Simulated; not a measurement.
# CRb2F6, a composed functional: a self-consistent calculation at fixed positions

Program: an electronic-structure code (development build), plane waves with its own PAW datasets. The cell is a known structure type with other elements put in, then strained and with its atoms displaced. It was generated, and needn't be a real material.

## Input

Lengths are in Å, energies in eV and positions fractional. Keys for the starting density, mixing and convergence are left out.

```yaml
crystal:
  lattice:
    - [0.002968, 4.421872, 4.406273]
    - [4.416134, -0.007598, 4.416839]
    - [4.418706, 4.43501, -0.01017]
  atoms:
    - { symbol: C, position: [0.000383, 0.998637, 0.001078] }
    - { symbol: Rb, position: [0.265158, 0.256964, 0.238352] }
    - { symbol: Rb, position: [0.760013, 0.754878, 0.773852] }
    - { symbol: F, position: [0.762509, 0.228199, 0.207316] }
    - { symbol: F, position: [0.191694, 0.775659, 0.23785] }
    - { symbol: F, position: [0.201262, 0.773277, 0.795529] }
    - { symbol: F, position: [0.757494, 0.210735, 0.805808] }
    - { symbol: F, position: [0.195383, 0.204716, 0.78121] }
    - { symbol: F, position: [0.780904, 0.776841, 0.214761] }
kpoints:
  mp_grid: { grid: [4, 4, 4], shift: [0.0, 0.5, 0.0] }
magnetization:
  spin_polarized: false
scf:
  occupations: { method: fermi_dirac, width: 0.04 }
  lower_state_search: "off"
hamiltonian:
  pseudopotentials: { kind: paw }
  xc:
    exchange: { pbe: { weight: 1.0, kappa: 0.656, mu: 0.2264 } }
    correlation: lyp
basis:
  ecutwfc: 420
```

## Result

- Free energy: -11637.2619 eV per cell, -1293.0291 eV per atom (its zero depends on the PAW datasets)
- Energy extrapolated to zero smearing: -11637.2619 eV per cell
- Valence electrons: 64
- k-points at the start of the run: 32
- Spin: not polarised

Electrons near each atom are the smooth valence density's integral over a sphere (radii in Å: C 1.06, Rb 1.40, F 0.96). The spheres may overlap, only waves up to 11 Å⁻¹ are summed, and the values aren't ionic charges.

| Atom | Electrons |
|---|---|
| C 1 | 2.88 |
| Rb 2 | 7.42 |
| Rb 3 | 7.42 |
| F 4 | 6.52 |
| F 5 | 6.52 |
| F 6 | 6.53 |
| F 7 | 6.53 |
| F 8 | 6.54 |
| F 9 | 6.52 |

Long-wave Fourier components of the smooth valence density, as its integral over the cell times exp(-iG·r), in electrons:

| h k l | d, Å | Re | Im |
|---|---|---|---|
| 0 0 1 | 5.115 | 13.3 | -0.49 |
| 0 1 0 | 5.112 | 10.2 | 0.33 |
| 1 1 1 | 5.100 | 11.0 | 1.28 |
| 1 0 0 | 5.095 | 11.2 | 1.09 |
| 1 0 1 | 4.432 | 4.17 | 3.52 |
| 1 1 0 | 4.417 | 4.55 | 3.85 |
| 0 1 1 | 4.416 | 4.23 | 0.76 |
| 0 1 -1 | 3.136 | 1.59 | -2.17 |
| 1 1 2 | 3.130 | 1.50 | -0.10 |
| 1 -1 0 | 3.126 | 1.18 | -2.62 |
| 1 2 1 | 3.123 | 1.72 | -3.37 |
| 1 0 -1 | 3.123 | 1.55 | 1.09 |
| 2 1 1 | 3.121 | 2.17 | -3.96 |
| 1 0 2 | 2.675 | -0.82 | 1.38 |

This state isn't known to be the ground state.
